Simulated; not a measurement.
# Cu6Ge8, PBE: a self-consistent calculation at fixed positions

Program: an electronic-structure code (development build), plane waves with its own PAW datasets. The cell is a known structure type with other elements put in, at an estimated volume. It was generated, and needn't be a real material.

## Input

Lengths are in Å, energies in eV and positions fractional. Keys for the starting density, mixing and convergence are left out.

```yaml
crystal:
  lattice:
    - [-1.712028, 6.504738, 6.659497]
    - [3.424055, 0.0, 0.0]
    - [1.712028, 6.504738, -6.659497]
  atoms:
    - { symbol: Cu, position: [0.678, 0.678, 0.322] }
    - { symbol: Cu, position: [0.322, 0.322, 0.678] }
    - { symbol: Ge, position: [0.798, 0.298, 0.202] }
    - { symbol: Ge, position: [0.202, 0.702, 0.798] }
    - { symbol: Ge, position: [0.112, 0.0, 0.112] }
    - { symbol: Ge, position: [0.888, 0.0, 0.888] }
    - { symbol: Ge, position: [0.386, 0.148, 0.09] }
    - { symbol: Ge, position: [0.91, 0.148, 0.614] }
    - { symbol: Ge, position: [0.614, 0.852, 0.91] }
    - { symbol: Ge, position: [0.09, 0.852, 0.386] }
    - { symbol: Cu, position: [0.435, 0.589, 0.257] }
    - { symbol: Cu, position: [0.743, 0.589, 0.565] }
    - { symbol: Cu, position: [0.565, 0.411, 0.743] }
    - { symbol: Cu, position: [0.257, 0.411, 0.435] }
kpoints:
  mp_grid: { grid: [2, 5, 2], shift: [0.5, 0.5, 0.5] }
magnetization:
  spin_polarized: false
scf:
  occupations: { method: fermi_dirac }
  lower_state_search: "off"
hamiltonian:
  pseudopotentials: { kind: paw }
  xc: pbe
basis:
  ecutwfc: 420
```

## Result

- Free energy: -74101.9564 eV per cell, -5292.9969 eV per atom (its zero depends on the PAW datasets)
- Energy extrapolated to zero smearing: -74101.8272 eV per cell
- Valence electrons: 226
- k-points at the start of the run: 8
- Spin: not polarised

Electrons near each atom are the smooth valence density's integral over a sphere (radii in Å: Cu 1.40, Ge 1.40). The spheres may overlap, only waves up to 11 Å⁻¹ are summed, and the values aren't ionic charges.

| Atom | Electrons |
|---|---|
| Cu 1 | 18.55 |
| Cu 2 | 18.55 |
| Ge 3 | 12.62 |
| Ge 4 | 12.62 |
| Ge 5 | 12.65 |
| Ge 6 | 12.65 |
| Ge 7 | 12.79 |
| Ge 8 | 12.79 |
| Ge 9 | 12.79 |
| Ge 10 | 12.79 |
| Cu 11 | 18.55 |
| Cu 12 | 18.55 |
| Cu 13 | 18.55 |
| Cu 14 | 18.55 |

Long-wave Fourier components of the smooth valence density, as its integral over the cell times exp(-iG·r), in electrons:

| h k l | d, Å | Re | Im |
|---|---|---|---|
| 0 0 1 | 9.307 | -20.9 | 0.00 |
| 1 0 0 | 9.307 | -20.9 | 0.00 |
| 1 0 -1 | 6.660 | -0.87 | 0.00 |
| 1 0 1 | 6.505 | -10.5 | 0.00 |
| 0 0 2 | 4.653 | -33.5 | 0.00 |
| 2 0 0 | 4.653 | -33.5 | 0.00 |
| 1 0 -2 | 4.202 | 32.3 | 0.00 |
| 2 0 -1 | 4.202 | 32.3 | 0.00 |
| 1 0 2 | 4.123 | 28.7 | 0.00 |
| 2 0 1 | 4.123 | 28.7 | 0.00 |
| 2 0 -2 | 3.330 | -51.2 | 0.00 |
| 0 1 0 | 3.316 | -26.0 | 0.00 |
| 1 -1 -1 | 3.316 | -26.0 | 0.00 |
| 0 1 1 | 3.311 | 62.9 | 0.00 |

This state isn't known to be the ground state.
